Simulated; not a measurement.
# Fe5Dy, r2SCAN: a self-consistent calculation at fixed positions

Program: an electronic-structure code (development build), plane waves with its own PAW datasets. The cell is strained, with displaced atoms. It was generated, and needn't be a real material.

## Input

Lengths are in Å, energies in eV and positions fractional. Keys for the starting density, mixing and convergence are left out.

```yaml
crystal:
  lattice:
    - [2.509256, 4.418613, 0.020764]
    - [-2.397829, 4.35428, 0.060801]
    - [-0.033501, 0.039403, 4.08178]
  atoms:
    - { symbol: Fe, position: [0.322567, 0.325146, 0.015739] }
    - { symbol: Fe, position: [0.68285, 0.678644, 0.999089] }
    - { symbol: Fe, position: [0.520047, 0.508873, 0.512935] }
    - { symbol: Fe, position: [0.506191, 0.986857, 0.487863] }
    - { symbol: Fe, position: [0.013398, 0.493395, 0.511833] }
    - { symbol: Dy, position: [0.988357, 0.019404, 0.023103] }
kpoints:
  mp_grid: { grid: [4, 4, 5], shift: [0.5, 0.5, 0.5] }
magnetization:
  spin_polarized: false
scf:
  occupations: { method: fermi_dirac }
  lower_state_search: standard
hamiltonian:
  pseudopotentials: { kind: paw }
  xc: r2scan
basis:
  ecutwfc: 500
```

## Result

- Free energy: -33037.7904 eV per cell, -5506.2984 eV per atom (its zero depends on the PAW datasets)
- Energy extrapolated to zero smearing: -33037.4602 eV per cell
- Valence electrons: 100
- k-points at the start of the run: 40
- Spin: not polarised

Electrons near each atom are the smooth valence density's integral over a sphere (radii in Å: Fe 1.40, Dy 1.40). The spheres may overlap, only waves up to 11 Å⁻¹ are summed, and the values aren't ionic charges.

| Atom | Electrons |
|---|---|
| Fe 1 | 15.84 |
| Fe 2 | 15.92 |
| Fe 3 | 15.82 |
| Fe 4 | 16.00 |
| Fe 5 | 15.94 |
| Dy 6 | 17.88 |

Long-wave Fourier components of the smooth valence density, as its integral over the cell times exp(-iG·r), in electrons:

| h k l | d, Å | Re | Im |
|---|---|---|---|
| 1 1 0 | 4.385 | -14.9 | -2.75 |
| 1 0 0 | 4.329 | -9.33 | 2.44 |
| 0 1 0 | 4.234 | -10.0 | -0.44 |
| 0 0 1 | 4.081 | 1.84 | -2.38 |
| 1 1 1 | 3.016 | 10.8 | 1.61 |
| 1 0 -1 | 2.977 | 15.0 | 0.75 |
| 0 1 1 | 2.974 | 12.3 | -6.41 |
| 1 0 1 | 2.962 | 13.0 | -0.33 |
| 1 1 -1 | 2.959 | 8.73 | 2.07 |
| 0 1 -1 | 2.904 | 14.5 | 1.48 |
| 2 1 0 | 2.540 | 21.2 | 3.84 |
| 1 2 0 | 2.483 | 20.5 | -1.51 |
| 1 -1 0 | 2.453 | 20.6 | 3.75 |
| 2 2 0 | 2.192 | 32.0 | -3.95 |

This state isn't known to be the ground state.
